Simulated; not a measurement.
# Cl8Pb2PdHg2, r2SCAN: a self-consistent calculation at fixed positions

Program: an electronic-structure code (development build), plane waves with its own PAW datasets. The cell is a known structure type with other elements put in, at an estimated volume. It was generated, and needn't be a real material.

## Input

Lengths are in Å, energies in eV and positions fractional. Keys for the starting density, mixing and convergence are left out.

```yaml
crystal:
  lattice:
    - [5.68450079, 3.36725832, 0.0]
    - [5.68450079, -3.36725832, 0.0]
    - [3.22951534, 0.0, -9.21173427]
  atoms:
    - { symbol: Cl, position: [0.9177, 0.9177, 0.695] }
    - { symbol: Cl, position: [0.0823, 0.0823, 0.305] }
    - { symbol: Pb, position: [0.3982, 0.3982, 0.8356] }
    - { symbol: Pb, position: [0.6018, 0.6018, 0.1644] }
    - { symbol: Pd, position: [0.0, 0.0, 0.0] }
    - { symbol: Cl, position: [0.3494, 0.3494, 0.494] }
    - { symbol: Cl, position: [0.6506, 0.6506, 0.506] }
    - { symbol: Hg, position: [0.134, 0.134, 0.5993] }
    - { symbol: Hg, position: [0.866, 0.866, 0.4007] }
    - { symbol: Cl, position: [0.8965, 0.3759, 0.8711] }
    - { symbol: Cl, position: [0.6241, 0.1035, 0.1289] }
    - { symbol: Cl, position: [0.1035, 0.6241, 0.1289] }
    - { symbol: Cl, position: [0.3759, 0.8965, 0.8711] }
kpoints:
  mp_grid: { grid: [3, 3, 2], shift: [0.0, 0.0, 0.0] }
magnetization:
  spin_polarized: false
scf:
  occupations: { method: fermi_dirac }
  lower_state_search: "off"
hamiltonian:
  pseudopotentials: { kind: paw }
  xc: r2scan
basis:
  ecutwfc: 500
```

## Result

- Free energy: -67160.3045 eV per cell, -5166.1773 eV per atom (its zero depends on the PAW datasets)
- Energy extrapolated to zero smearing: -67160.1819 eV per cell
- Valence electrons: 142
- k-points at the start of the run: 8
- Spin: not polarised

Electrons near each atom are the smooth valence density's integral over a sphere (radii in Å: Cl 1.28, Pb 1.40, Pd 1.40, Hg 1.40). The spheres may overlap, only waves up to 11 Å⁻¹ are summed, and the values aren't ionic charges.

| Atom | Electrons |
|---|---|
| Cl 1 | 6.22 |
| Cl 2 | 6.22 |
| Pb 3 | 11.66 |
| Pb 4 | 11.66 |
| Pd 5 | 17.54 |
| Cl 6 | 6.23 |
| Cl 7 | 6.23 |
| Hg 8 | 18.59 |
| Hg 9 | 18.59 |
| Cl 10 | 6.25 |
| Cl 11 | 6.25 |
| Cl 12 | 6.25 |
| Cl 13 | 6.25 |

Long-wave Fourier components of the smooth valence density, as its integral over the cell times exp(-iG·r), in electrons:

| h k l | d, Å | Re | Im |
|---|---|---|---|
| 0 0 1 | 9.212 | 0.14 | 0.00 |
| 0 1 0 | 5.704 | 25.0 | 0.00 |
| 1 0 0 | 5.704 | 25.0 | 0.00 |
| 1 1 1 | 5.493 | 30.6 | 0.00 |
| 1 1 0 | 5.364 | 16.9 | 0.00 |
| 0 1 1 | 5.283 | 13.2 | 0.00 |
| 1 0 1 | 5.283 | 13.2 | 0.00 |
| 0 0 2 | 4.606 | 16.7 | 0.00 |
| 0 1 -1 | 4.508 | -26.8 | 0.00 |
| 1 0 -1 | 4.508 | -26.8 | 0.00 |
| 1 1 2 | 4.260 | -17.4 | 0.00 |
| 1 1 -1 | 4.085 | 10.6 | 0.00 |
| 0 1 2 | 3.938 | 8.36 | 0.00 |
| 1 0 2 | 3.938 | 8.36 | 0.00 |

This state isn't known to be the ground state.
